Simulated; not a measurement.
# O8Se4Ti4Bi4, PBE +U: a self-consistent calculation at fixed positions

Program: an electronic-structure code (development build), plane waves with its own PAW datasets. The cell is a known structure type with other elements put in, at an estimated volume. It was generated, and needn't be a real material.

## Input

Lengths are in Å, energies in eV and positions fractional. Keys for the starting density, mixing and convergence are left out.

```yaml
crystal:
  lattice:
    - [6.20084556, 0.0, 5.77337104]
    - [0.0, 4.02551055, 0.0]
    - [8.5561535, 0.0, -5.77337104]
  atoms:
    - { symbol: O, position: [0.1885, 0.25, 0.6755] }
    - { symbol: O, position: [0.6885, 0.25, 0.1755] }
    - { symbol: O, position: [0.3115, 0.75, 0.8245] }
    - { symbol: O, position: [0.8115, 0.75, 0.3245] }
    - { symbol: O, position: [0.4775, 0.25, 0.9225] }
    - { symbol: O, position: [0.9775, 0.25, 0.4225] }
    - { symbol: O, position: [0.0225, 0.75, 0.5775] }
    - { symbol: O, position: [0.5225, 0.75, 0.0775] }
    - { symbol: Se, position: [0.4271, 0.75, 0.3911] }
    - { symbol: Se, position: [0.9271, 0.75, 0.8911] }
    - { symbol: Se, position: [0.0729, 0.25, 0.1089] }
    - { symbol: Se, position: [0.5729, 0.25, 0.6089] }
    - { symbol: Ti, position: [0.28645, 0.75, 0.62275], spin: 1.0 }
    - { symbol: Ti, position: [0.78645, 0.75, 0.12275], spin: 1.0 }
    - { symbol: Ti, position: [0.21355, 0.25, 0.87725], spin: 1.0 }
    - { symbol: Ti, position: [0.71355, 0.25, 0.37725], spin: 1.0 }
    - { symbol: Bi, position: [0.45275, 0.25, 0.14265] }
    - { symbol: Bi, position: [0.95275, 0.25, 0.64265] }
    - { symbol: Bi, position: [0.04725, 0.75, 0.35735] }
    - { symbol: Bi, position: [0.54725, 0.75, 0.85735] }
kpoints:
  mp_grid: { grid: [2, 5, 2], shift: [0.0, 0.0, 0.5] }
magnetization:
  spin_polarized: true
scf:
  occupations: { method: gaussian, width: 0.0393 }
hamiltonian:
  pseudopotentials: { kind: paw }
  xc: pbe
  hubbard:
    projectors: all-electron-ortho-atomic
    sites: [{ species: Ti, l: d, u_eff: 2.72 }]
total_charge: -1
basis:
  ecutwfc: 420
```

## Result

- Free energy: -85988.0298 eV per cell, -4299.4015 eV per atom (its zero depends on the PAW datasets)
- Energy extrapolated to zero smearing: -85988.0298 eV per cell
- Valence electrons: 221
- k-points at the start of the run: 10 (the crystal's symmetry wasn't imposed)
- Spin: collinear

Electrons near each atom are the smooth valence density's integral over a sphere (radii in Å: O 0.95, Se 1.40, Ti 1.40, Bi 1.40). The spheres may overlap, only waves up to 11 Å⁻¹ are summed, and the values aren't ionic charges. The spin moments are the program's own, from other spheres that don't overlap.

| Atom | Electrons | Spin moment, μB |
|---|---|---|
| O 1 | 5.75 | -0.02 |
| O 2 | 5.75 | -0.01 |
| O 3 | 5.75 | -0.02 |
| O 4 | 5.75 | -0.01 |
| O 5 | 5.76 | 0.00 |
| O 6 | 5.76 | -0.01 |
| O 7 | 5.76 | 0.00 |
| O 8 | 5.76 | -0.01 |
| Se 9 | 15.15 | -0.04 |
| Se 10 | 15.15 | -0.04 |
| Se 11 | 15.15 | -0.04 |
| Se 12 | 15.15 | -0.04 |
| Ti 13 | 10.87 | 1.05 |
| Ti 14 | 10.81 | 0.82 |
| Ti 15 | 10.87 | 1.05 |
| Ti 16 | 10.81 | 0.82 |
| Bi 17 | 12.96 | 0.00 |
| Bi 18 | 12.96 | 0.00 |
| Bi 19 | 12.96 | 0.00 |
| Bi 20 | 12.96 | 0.00 |

Long-wave Fourier components of the smooth valence density, as its integral over the cell times exp(-iG·r), in electrons:

| h k l | d, Å | Re | Im |
|---|---|---|---|
| 0 0 1 | 10.056 | 0.00 | 0.04 |
| 1 0 0 | 8.254 | 0.00 | -0.07 |
| 1 0 1 | 7.230 | 14.3 | 0.00 |
| 1 0 -1 | 5.773 | -26.0 | 0.00 |
| 0 0 2 | 5.028 | 1.44 | 0.00 |
| 2 0 1 | 4.162 | 0.00 | -0.07 |
| 2 0 0 | 4.127 | 38.6 | 0.00 |
| 1 0 -2 | 3.919 | 0.00 | 0.09 |
| 0 1 1 | 3.737 | 0.00 | -0.14 |
| 0 1 -1 | 3.737 | 0.00 | -0.15 |
| 1 -1 0 | 3.618 | 0.00 | 0.06 |
| 2 0 2 | 3.615 | -1.42 | 0.00 |
| 2 0 -1 | 3.547 | 0.00 | 0.10 |
| 1 1 1 | 3.517 | -37.4 | 0.00 |

This state isn't known to be the ground state.
